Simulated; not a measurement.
# MnBa2TeO6, PBE +U: a self-consistent calculation at fixed positions

Program: an electronic-structure code (development build), plane waves with its own PAW datasets. The cell is strained, with displaced atoms. It was generated, and needn't be a real material.

## Input

Lengths are in Å, energies in eV and positions fractional. Keys for the starting density, mixing and convergence are left out.

```yaml
crystal:
  lattice:
    - [3.042728, 1.729439, 4.85382]
    - [-2.836982, 1.657735, 4.753145]
    - [0.040775, -3.307881, 4.775436]
  atoms:
    - { symbol: Mn, position: [0.010974, 0.967941, 0.983655] }
    - { symbol: Ba, position: [0.297743, 0.272716, 0.206372] }
    - { symbol: Ba, position: [0.752654, 0.758192, 0.760704] }
    - { symbol: Te, position: [0.51012, 0.516256, 0.468887] }
    - { symbol: O, position: [0.724065, 0.736107, 0.296856] }
    - { symbol: O, position: [0.268589, 0.743455, 0.756903] }
    - { symbol: O, position: [0.718473, 0.285954, 0.738764] }
    - { symbol: O, position: [0.736635, 0.275851, 0.23454] }
    - { symbol: O, position: [0.277688, 0.230353, 0.72449] }
    - { symbol: O, position: [0.283529, 0.748233, 0.228279] }
kpoints:
  mp_grid: { grid: [4, 4, 4], shift: [0.0, 0.0, 0.5] }
magnetization:
  spin_polarized: true
scf:
  occupations: { method: gaussian, width: 0.053 }
hamiltonian:
  pseudopotentials: { kind: paw }
  xc: pbe
  hubbard:
    projectors: all-electron-ortho-atomic
    sites: [{ species: Mn, l: d, u_eff: 5.13 }]
basis:
  ecutwfc: 420
```

## Result

- Free energy: -26184.9173 eV per cell, -2618.4917 eV per atom (its zero depends on the PAW datasets)
- Energy extrapolated to zero smearing: -26184.9173 eV per cell
- Valence electrons: 87
- k-points at the start of the run: 32
- Spin: collinear
- Total spin moment of the cell: about 5.0 μB

Electrons near each atom are the smooth valence density's integral over a sphere (radii in Å: Mn 1.40, Ba 1.40, Te 1.40, O 0.95). The spheres may overlap, only waves up to 11 Å⁻¹ are summed, and the values aren't ionic charges. The spin moments are the program's own, from other spheres that don't overlap.

| Atom | Electrons | Spin moment, μB |
|---|---|---|
| Mn 1 | 14.36 | 3.84 |
| Ba 2 | 7.44 | 0.00 |
| Ba 3 | 7.40 | 0.00 |
| Te 4 | 15.07 | 0.02 |
| O 5 | 5.82 | 0.03 |
| O 6 | 5.73 | 0.04 |
| O 7 | 5.70 | 0.03 |
| O 8 | 5.72 | 0.02 |
| O 9 | 5.62 | 0.03 |
| O 10 | 5.73 | 0.03 |

Eigenvalues of the Hubbard occupation matrices (spin up; spin down):

- Mn 1 3d: 0.96 0.98 0.99 1.00 1.00; 0.03 0.04 0.05 0.07 0.10

Long-wave Fourier components of the smooth valence density, as the integral over the cell of the density times exp(-iG·r), in electrons:

| h k l | d, Å | Re | Im |
|---|---|---|---|
| 1 0 0 | 4.878 | -6.73 | 0.18 |
| 1 1 1 | 4.792 | 1.17 | 2.52 |
| 0 0 1 | 4.707 | 1.24 | -0.54 |
| 0 1 0 | 4.699 | -2.62 | 3.89 |
| 1 0 1 | 4.159 | 22.8 | 0.85 |
| 1 1 0 | 4.125 | 23.2 | -0.62 |
| 0 1 1 | 4.103 | 21.9 | 5.28 |
| 2 1 1 | 2.991 | 16.8 | -1.36 |
| 1 -1 0 | 2.938 | 16.9 | -5.00 |
| 1 0 -1 | 2.930 | 16.2 | -6.74 |
| 1 1 2 | 2.904 | 15.3 | 4.14 |
| 1 2 1 | 2.889 | 15.3 | 0.81 |
| 0 1 -1 | 2.869 | 16.0 | -3.20 |
| 2 0 1 | 2.543 | 1.85 | -0.60 |

This state isn't known to be the ground state.
